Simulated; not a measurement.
# WCu2S4, r2SCAN +U: a self-consistent calculation at fixed positions

Program: an electronic-structure code (development build), plane waves with its own PAW datasets. The cell matches entry 7117863 of the Crystallography Open Database, at 1.030 times its volume per atom.

## Input

Lengths are in Å, energies in eV and positions fractional. Keys for the starting density, mixing and convergence are left out.

```yaml
crystal:
  lattice:
    - [-2.74942573, 2.74942573, 5.08481248]
    - [2.74942573, -2.74942573, 5.08481248]
    - [2.74942573, 2.74942573, -5.08481248]
  atoms:
    - { symbol: W, position: [0.0, 0.0, 0.0] }
    - { symbol: Cu, position: [0.0, 0.5, 0.5] }
    - { symbol: Cu, position: [0.5, 0.0, 0.5] }
    - { symbol: S, position: [0.357, 0.357, 0.4762] }
    - { symbol: S, position: [0.643, 0.1192, 0.0] }
    - { symbol: S, position: [0.8808, 0.8808, 0.5238] }
    - { symbol: S, position: [0.1192, 0.643, 0.0] }
kpoints:
  mp_grid: { grid: [4, 4, 5], shift: [0.5, 0.5, 0.0] }
magnetization:
  spin_polarized: true
scf:
  occupations: { method: fermi_dirac }
hamiltonian:
  pseudopotentials: { kind: paw }
  xc: r2scan
  hubbard:
    projectors: all-electron-ortho-atomic
    sites:
      - { species: Cu, l: d, u: 2.69, j: 0.75 }
      - { species: W, l: d, u: 1.35, j: 0.7 }
basis:
  ecutwfc: 500
```

## Result

- Free energy: -27285.4357 eV per cell, -3897.9194 eV per atom (its zero depends on the PAW datasets)
- Energy extrapolated to zero smearing: -27285.4356 eV per cell
- Valence electrons: 76
- k-points at the start of the run: 26
- Spin: collinear, with every site's spin moment under 0.01 μB

Electrons near each atom are the smooth valence density's integral over a sphere (radii in Å: W 1.40, Cu 1.40, S 1.32). The spheres may overlap, only waves up to 11 Å⁻¹ are summed, and the values aren't ionic charges.

| Atom | Electrons |
|---|---|
| W 1 | 12.92 |
| Cu 2 | 18.93 |
| Cu 3 | 18.93 |
| S 4 | 5.52 |
| S 5 | 5.52 |
| S 6 | 5.52 |
| S 7 | 5.52 |

Long-wave Fourier components of the smooth valence density, as its integral over the cell times exp(-iG·r), in electrons:

| h k l | d, Å | Re | Im |
|---|---|---|---|
| 1 1 -1 | 5.085 | 46.3 | 0.00 |
| 0 1 0 | 4.837 | 11.5 | 0.00 |
| 0 1 -1 | 4.837 | 11.5 | 0.00 |
| 1 0 0 | 4.837 | 11.5 | 0.00 |
| 1 0 -1 | 4.837 | 11.5 | 0.00 |
| 0 0 1 | 3.888 | -22.7 | 0.00 |
| 1 -1 0 | 3.888 | -22.7 | 0.00 |
| 0 2 -1 | 3.089 | -22.0 | -10.8 |
| 1 1 0 | 3.089 | -22.0 | 10.8 |
| 1 1 -2 | 3.089 | -22.0 | 10.8 |
| 2 0 -1 | 3.089 | -22.0 | -10.8 |
| 1 2 -2 | 2.886 | 6.44 | 0.00 |
| 1 2 -1 | 2.886 | 6.44 | 0.00 |
| 2 1 -2 | 2.886 | 6.44 | 0.00 |

This state isn't known to be the ground state.
